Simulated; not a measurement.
# Ca2Ir2F6, PBE +U: a self-consistent calculation at fixed positions

Program: an electronic-structure code (development build), plane waves with its own PAW datasets. The cell is a known structure type with other elements put in, at an estimated volume. It was generated, and needn't be a real material.

## Input

Lengths are in Å, energies in eV and positions fractional. Keys for the starting density, mixing and convergence are left out.

```yaml
crystal:
  lattice:
    - [3.29380087, 0.0, 0.0]
    - [1.64689993, -5.16534046, 0.0]
    - [0.0, 0.0, -7.64348959]
  atoms:
    - { symbol: Ca, position: [0.7502, 0.4996, 0.75] }
    - { symbol: Ca, position: [0.2498, 0.5004, 0.25] }
    - { symbol: Ir, position: [0.0, 0.0, 0.0], spin: 1.0 }
    - { symbol: Ir, position: [0.0, 0.0, 0.5], spin: 1.0 }
    - { symbol: F, position: [0.0756, 0.8488, 0.75] }
    - { symbol: F, position: [0.9244, 0.1512, 0.25] }
    - { symbol: F, position: [0.3724, 0.2552, 0.5505] }
    - { symbol: F, position: [0.6276, 0.7448, 0.0505] }
    - { symbol: F, position: [0.6276, 0.7448, 0.4495] }
    - { symbol: F, position: [0.3724, 0.2552, 0.9495] }
kpoints:
  mp_grid: { grid: [6, 4, 3], shift: [0.0, 0.0, 0.0] }
magnetization:
  spin_polarized: true
scf:
  occupations: { method: fermi_dirac, width: 0.1108 }
  lower_state_search: "off"
hamiltonian:
  pseudopotentials: { kind: paw }
  xc: pbe
  hubbard:
    projectors: all-electron-ortho-atomic
    sites: [{ species: Ir, l: d, u_eff: 2.22 }]
basis:
  ecutwfc: 420
```

## Result

- Free energy: -32349.6625 eV per cell, -3234.9663 eV per atom (its zero depends on the PAW datasets)
- Energy extrapolated to zero smearing: -32349.6299 eV per cell
- Valence electrons: 96
- k-points at the start of the run: 28
- Spin: collinear
- Total spin moment of the cell: about 3.6 μB

Electrons near each atom are the smooth valence density's integral over a sphere (radii in Å: Ca 1.40, Ir 1.40, F 0.96). The spheres may overlap, only waves up to 11 Å⁻¹ are summed, and the values aren't ionic charges. The spin moments are the program's own, from other spheres that don't overlap.

| Atom | Electrons | Spin moment, μB |
|---|---|---|
| Ca 1 | 8.40 | 0.03 |
| Ca 2 | 8.40 | 0.03 |
| Ir 3 | 16.12 | 1.08 |
| Ir 4 | 16.12 | 1.08 |
| F 5 | 6.78 | 0.04 |
| F 6 | 6.78 | 0.04 |
| F 7 | 6.74 | 0.08 |
| F 8 | 6.74 | 0.08 |
| F 9 | 6.74 | 0.08 |
| F 10 | 6.74 | 0.08 |

Long-wave Fourier components of the smooth valence density, as its integral over the cell times exp(-iG·r), in electrons:

| h k l | d, Å | Re | Im |
|---|---|---|---|
| 0 1 0 | 5.165 | 19.2 | 0.00 |
| 0 1 1 | 4.280 | -2.22 | 0.00 |
| 0 1 -1 | 4.280 | 2.22 | 0.00 |
| 0 0 2 | 3.822 | 18.3 | 0.00 |
| 1 0 0 | 3.138 | 15.4 | 0.00 |
| 1 1 0 | 3.138 | 15.4 | 0.00 |
| 0 1 2 | 3.072 | 24.8 | 0.00 |
| 0 1 -2 | 3.072 | 24.8 | 0.00 |
| 1 1 1 | 2.903 | 1.23 | 0.00 |
| 1 1 -1 | 2.903 | -1.23 | 0.00 |
| 1 0 1 | 2.903 | -1.23 | 0.00 |
| 1 0 -1 | 2.903 | 1.23 | 0.00 |
| 0 2 0 | 2.583 | 3.61 | 0.00 |
| 0 2 1 | 2.447 | -9.37 | 0.00 |

This state isn't known to be the ground state.
